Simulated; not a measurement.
# Cr2Na4F8, a composed functional: a self-consistent calculation at fixed positions

Program: an electronic-structure code (development build), plane waves with its own PAW datasets. The cell is strained, with displaced atoms. It was generated, and needn't be a real material.

## Input

Lengths are in Å, energies in eV and positions fractional. Keys for the starting density, mixing and convergence are left out.

```yaml
crystal:
  lattice:
    - [3.441815, 0.058931, 0.013102]
    - [0.16808, 9.556238, -0.099179]
    - [-0.26742, -0.063724, 5.576152]
  atoms:
    - { symbol: Cr, position: [0.061986, 0.9922, 0.989613] }
    - { symbol: Cr, position: [0.018487, 0.516494, 0.509636] }
    - { symbol: Na, position: [0.5476, 0.183997, 0.414649] }
    - { symbol: Na, position: [0.517072, 0.694923, 0.053518] }
    - { symbol: Na, position: [0.540168, 0.8007, 0.574683] }
    - { symbol: Na, position: [0.467911, 0.305712, 0.937289] }
    - { symbol: F, position: [0.544689, 0.456156, 0.242816] }
    - { symbol: F, position: [0.434311, 0.951616, 0.264636] }
    - { symbol: F, position: [0.438053, 0.548664, 0.747148] }
    - { symbol: F, position: [0.535951, 0.047229, 0.749004] }
    - { symbol: F, position: [0.048459, 0.168128, 0.126965] }
    - { symbol: F, position: [0.986885, 0.681214, 0.349639] }
    - { symbol: F, position: [0.011764, 0.819347, 0.878732] }
    - { symbol: F, position: [0.989176, 0.31553, 0.646351] }
kpoints:
  mp_grid: { grid: [5, 2, 3], shift: [0.0, 0.0, 0.5] }
magnetization:
  spin_polarized: false
scf:
  occupations: { method: fermi_dirac }
  lower_state_search: "off"
hamiltonian:
  pseudopotentials: { kind: paw }
  xc: { exchange: b88, correlation: none }
basis:
  ecutwfc: 420
```

## Result

- Free energy: -19039.0742 eV per cell, -1359.9339 eV per atom (its zero depends on the PAW datasets)
- Energy extrapolated to zero smearing: -19038.7441 eV per cell
- Valence electrons: 120
- k-points at the start of the run: 16
- Spin: not polarised

Electrons near each atom are the smooth valence density's integral over a sphere (radii in Å: Cr 1.40, Na 1.40, F 0.96). The spheres may overlap, only waves up to 11 Å⁻¹ are summed, and the values aren't ionic charges.

| Atom | Electrons |
|---|---|
| Cr 1 | 14.06 |
| Cr 2 | 13.56 |
| Na 3 | 8.33 |
| Na 4 | 8.41 |
| Na 5 | 8.34 |
| Na 6 | 8.37 |
| F 7 | 6.68 |
| F 8 | 6.71 |
| F 9 | 6.72 |
| F 10 | 6.68 |
| F 11 | 6.77 |
| F 12 | 6.78 |
| F 13 | 6.81 |
| F 14 | 6.71 |

Long-wave Fourier components of the smooth valence density, as its integral over the cell times exp(-iG·r), in electrons:

| h k l | d, Å | Re | Im |
|---|---|---|---|
| 0 1 0 | 9.550 | 0.94 | 2.68 |
| 0 0 1 | 5.576 | 1.92 | 1.24 |
| 0 1 -1 | 4.860 | 20.2 | 0.00 |
| 0 2 0 | 4.775 | 5.06 | -3.28 |
| 0 1 1 | 4.772 | 19.5 | -1.48 |
| 0 2 -1 | 3.665 | 7.12 | 3.31 |
| 0 2 1 | 3.590 | -9.68 | 3.62 |
| 1 0 0 | 3.437 | -6.93 | -4.84 |
| 1 1 0 | 3.269 | -0.86 | -1.50 |
| 1 -1 0 | 3.200 | 0.13 | -4.17 |
| 0 3 0 | 3.183 | -0.36 | 2.01 |
| 1 0 -1 | 2.985 | -0.94 | -8.83 |
| 1 1 -1 | 2.882 | 34.2 | -5.15 |
| 1 0 1 | 2.871 | 0.32 | -6.73 |

This state isn't known to be the ground state.
